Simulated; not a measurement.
# Cu2La2Se2N2, PBE with spin-orbit coupling: a self-consistent calculation at fixed positions

Program: an electronic-structure code (development build), plane waves with its own PAW datasets. The cell is a known structure type with other elements put in, then strained and with its atoms displaced. It was generated, and needn't be a real material.

## Input

Lengths are in Å, energies in eV and positions fractional. Keys for the starting density, mixing and convergence are left out.

```yaml
crystal:
  lattice:
    - [4.270867, -0.065156, -0.076278]
    - [-0.065156, 4.186931, 0.047965]
    - [-0.164995, 0.103753, 8.631461]
  atoms:
    - { symbol: Cu, position: [0.254721, 0.754265, 0.506717], spin: 1, spin_axis: [-0.01911, 0.01202, 0.99975] }
    - { symbol: Cu, position: [0.749128, 0.252449, 0.499283], spin: 1, spin_axis: [-0.01911, 0.01202, 0.99975] }
    - { symbol: La, position: [0.243339, 0.251858, 0.139415] }
    - { symbol: La, position: [0.746264, 0.744381, 0.860503] }
    - { symbol: Se, position: [0.24614, 0.244825, 0.669457] }
    - { symbol: Se, position: [0.755777, 0.755869, 0.326023] }
    - { symbol: "N", position: [0.254261, 0.74963, 0.998087] }
    - { symbol: "N", position: [0.752062, 0.253292, 0.997842] }
kpoints:
  mp_grid: { grid: [4, 4, 2], shift: [0.5, 0.5, 0.0] }
magnetization:
  noncollinear: true
  spin_orbit: true
scf:
  occupations: { method: methfessel_paxton, width: 0.0758 }
hamiltonian:
  pseudopotentials: { kind: paw_fr }
  xc: pbe
basis:
  ecutwfc: 420
```

## Result

- Free energy: -37474.2397 eV per cell, -4684.2800 eV per atom (its zero depends on the PAW datasets)
- Energy extrapolated to zero smearing: -37474.2397 eV per cell
- Valence electrons: 102
- k-points at the start of the run: 32
- Spin: spinor wavefunctions
- Total spin moment of the cell: about (0.2, 1.1, -0.1) μB

Electrons near each atom are the smooth valence density's integral over a sphere (radii in Å: Cu 1.40, La 1.40, Se 1.40, N 1.02). The spheres may overlap, only waves up to 11 Å⁻¹ are summed, and the values aren't ionic charges. The spin moments are the program's own, under a smooth weight round each atom that overlaps its neighbours', so an atom can show some of a neighbour's spin and they needn't add up to the total.

| Atom | Electrons | Spin moment (x, y, z), μB |
|---|---|---|
| Cu 1 | 18.40 | 0.01, 0.04, 0.00 |
| Cu 2 | 18.40 | 0.01, 0.04, 0.00 |
| La 3 | 8.31 | 0.01, 0.04, 0.00 |
| La 4 | 8.33 | 0.01, 0.04, 0.00 |
| Se 5 | 15.09 | 0.01, 0.04, 0.00 |
| Se 6 | 15.05 | 0.01, 0.04, 0.00 |
| N 7 | 4.71 | 0.06, 0.40, -0.04 |
| N 8 | 4.72 | 0.06, 0.39, -0.03 |

Long-wave Fourier components of the smooth valence density, as its integral over the cell times exp(-iG·r), in electrons:

| h k l | d, Å | Re | Im |
|---|---|---|---|
| 0 0 1 | 8.626 | -28.9 | 0.61 |
| 0 0 2 | 4.313 | 24.8 | -1.43 |
| 1 0 0 | 4.267 | 0.27 | 0.02 |
| 0 1 0 | 4.185 | 0.69 | 0.00 |
| 1 0 -1 | 3.881 | -13.7 | 0.75 |
| 0 1 1 | 3.799 | 11.6 | 0.18 |
| 1 0 1 | 3.771 | 14.2 | -0.15 |
| 0 1 -1 | 3.732 | -13.3 | 0.46 |
| 1 0 -2 | 3.090 | 27.3 | -0.33 |
| 0 1 2 | 3.038 | -25.3 | -0.69 |
| 1 -1 0 | 3.034 | -6.13 | -0.10 |
| 1 0 2 | 2.979 | -28.2 | -0.58 |
| 0 1 -2 | 2.970 | 24.1 | -0.47 |
| 1 1 0 | 2.944 | 6.46 | -1.33 |

This state isn't known to be the ground state.
